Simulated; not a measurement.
# K2S2F2, r2SCAN: a self-consistent calculation at fixed positions

Program: an electronic-structure code (development build), plane waves with its own PAW datasets. The cell is a known structure type with other elements put in, at an estimated volume. It was generated, and needn't be a real material.

## Input

Lengths are in Å, energies in eV and positions fractional. Keys for the starting density, mixing and convergence are left out.

```yaml
crystal:
  lattice:
    - [3.094761, 3.151772, 0.0]
    - [3.094761, -3.151772, 0.0]
    - [1.790481, 0.0, -7.282391]
  atoms:
    - { symbol: K, position: [0.30035, 0.30035, 0.78892] }
    - { symbol: K, position: [0.69965, 0.69965, 0.21108] }
    - { symbol: S, position: [0.86221, 0.86221, 0.61727] }
    - { symbol: S, position: [0.13779, 0.13779, 0.38273] }
    - { symbol: F, position: [0.2581, 0.7419, 0.0] }
    - { symbol: F, position: [0.7419, 0.2581, 0.0] }
kpoints:
  mp_grid: { grid: [4, 4, 3], shift: [0.0, 0.0, 0.5] }
magnetization:
  spin_polarized: false
scf:
  occupations: { method: cold, width: 0.0715 }
  lower_state_search: "off"
hamiltonian:
  pseudopotentials: { kind: paw }
  xc: r2scan
basis:
  ecutwfc: 500
```

## Result

- Free energy: -6518.4898 eV per cell, -1086.4150 eV per atom (its zero depends on the PAW datasets)
- Energy extrapolated to zero smearing: -6518.4900 eV per cell
- Valence electrons: 44
- k-points at the start of the run: 17
- Spin: not polarised

Electrons near each atom are the smooth valence density's integral over a sphere (radii in Å: K 1.40, S 1.32, F 0.96). The spheres may overlap, only waves up to 11 Å⁻¹ are summed, and the values aren't ionic charges.

| Atom | Electrons |
|---|---|
| K 1 | 7.84 |
| K 2 | 7.84 |
| S 3 | 5.07 |
| S 4 | 5.07 |
| F 5 | 6.63 |
| F 6 | 6.63 |

Long-wave Fourier components of the smooth valence density, as its integral over the cell times exp(-iG·r), in electrons:

| h k l | d, Å | Re | Im |
|---|---|---|---|
| 0 0 1 | 7.282 | 10.1 | 0.00 |
| 0 1 0 | 4.350 | 0.45 | 0.00 |
| 1 0 0 | 4.350 | 0.45 | 0.00 |
| 0 1 1 | 4.056 | 2.71 | 0.00 |
| 1 0 1 | 4.056 | 2.71 | 0.00 |
| 0 0 2 | 3.641 | 2.57 | 0.00 |
| 0 1 -1 | 3.479 | -11.9 | 0.00 |
| 1 0 -1 | 3.479 | -11.9 | 0.00 |
| 1 -1 0 | 3.152 | 4.54 | 0.00 |
| 0 1 2 | 3.065 | 11.1 | 0.00 |
| 1 0 2 | 3.065 | 11.1 | 0.00 |
| 1 1 1 | 3.046 | 0.55 | 0.00 |
| 1 1 0 | 3.005 | 2.14 | 0.00 |
| 1 -1 1 | 2.893 | -11.9 | 0.00 |

This state isn't known to be the ground state.
